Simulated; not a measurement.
# O4Cs2F2S2I, a composed functional: a self-consistent calculation at fixed positions

Program: an electronic-structure code (development build), plane waves with its own PAW datasets. The cell is a crystal's, with a point defect. It was generated, and needn't be a real material.

## Input

Lengths are in Å, energies in eV and positions fractional. Keys for the starting density, mixing and convergence are left out.

```yaml
crystal:
  lattice:
    - [7.744493, -0.01842, 0.06903]
    - [-0.014983, 6.169889, 0.075928]
    - [-1.533951, 0.06324, 4.883064]
  atoms:
    - { symbol: O, position: [0.68819, 0.040045, 0.32568] }
    - { symbol: O, position: [0.30605, 0.543799, 0.682513] }
    - { symbol: O, position: [0.308419, 0.97, 0.665911] }
    - { symbol: O, position: [0.691098, 0.468866, 0.332678] }
    - { symbol: Cs, position: [0.289307, 0.24558, 0.144666] }
    - { symbol: Cs, position: [0.706731, 0.750795, 0.848252] }
    - { symbol: F, position: [0.877503, 0.238609, 0.769405] }
    - { symbol: F, position: [0.124943, 0.757889, 0.218693] }
    - { symbol: S, position: [0.824864, 0.250875, 0.412325] }
    - { symbol: S, position: [0.182491, 0.746761, 0.574682] }
    - { symbol: I, position: [0.98081, 0.529285, 0.541066] }
kpoints:
  mp_grid: { grid: [3, 3, 4], shift: [0.5, 0.0, 0.5] }
magnetization:
  spin_polarized: false
scf:
  occupations: { method: fermi_dirac }
  lower_state_search: "off"
hamiltonian:
  pseudopotentials: { kind: paw }
  xc: { exchange: { pbe: 0.87, rpw86: 0.13 }, correlation: pbe }
total_charge: -1
basis:
  ecutwfc: 420
```

## Result

- Free energy: -24557.7184 eV per cell, -2232.5199 eV per atom (its zero depends on the PAW datasets)
- Energy extrapolated to zero smearing: -24557.6903 eV per cell
- Valence electrons: 86
- k-points at the start of the run: 18
- Spin: not polarised

Electrons near each atom are the smooth valence density's integral over a sphere (radii in Å: O 0.95, Cs 1.40, F 0.96, S 1.32, I 1.40). The spheres may overlap, only waves up to 11 Å⁻¹ are summed, and the values aren't ionic charges.

| Atom | Electrons |
|---|---|
| O 1 | 5.68 |
| O 2 | 5.83 |
| O 3 | 5.66 |
| O 4 | 5.75 |
| Cs 5 | 6.72 |
| Cs 6 | 6.74 |
| F 7 | 6.76 |
| F 8 | 6.74 |
| S 9 | 7.05 |
| S 10 | 7.43 |
| I 11 | 16.13 |

Long-wave Fourier components of the smooth valence density, as its integral over the cell times exp(-iG·r), in electrons:

| h k l | d, Å | Re | Im |
|---|---|---|---|
| 1 0 0 | 7.409 | 17.2 | 1.63 |
| 0 1 0 | 6.168 | -13.4 | 2.81 |
| 0 0 1 | 4.895 | -21.8 | 3.48 |
| 1 0 -1 | 4.773 | -16.4 | -5.40 |
| 1 1 0 | 4.747 | -3.30 | 0.40 |
| 1 -1 0 | 4.734 | -22.5 | -3.84 |
| 0 1 1 | 3.881 | 7.99 | -5.29 |
| 1 -1 -1 | 3.816 | 32.3 | 6.37 |
| 0 1 -1 | 3.790 | 14.6 | 1.26 |
| 1 1 -1 | 3.735 | -8.00 | 3.24 |
| 2 0 0 | 3.705 | -14.2 | 2.55 |
| 1 0 1 | 3.627 | -5.91 | 1.10 |
| 2 0 -1 | 3.482 | 13.3 | -5.62 |
| 2 1 0 | 3.180 | 5.22 | -0.69 |

This state isn't known to be the ground state.
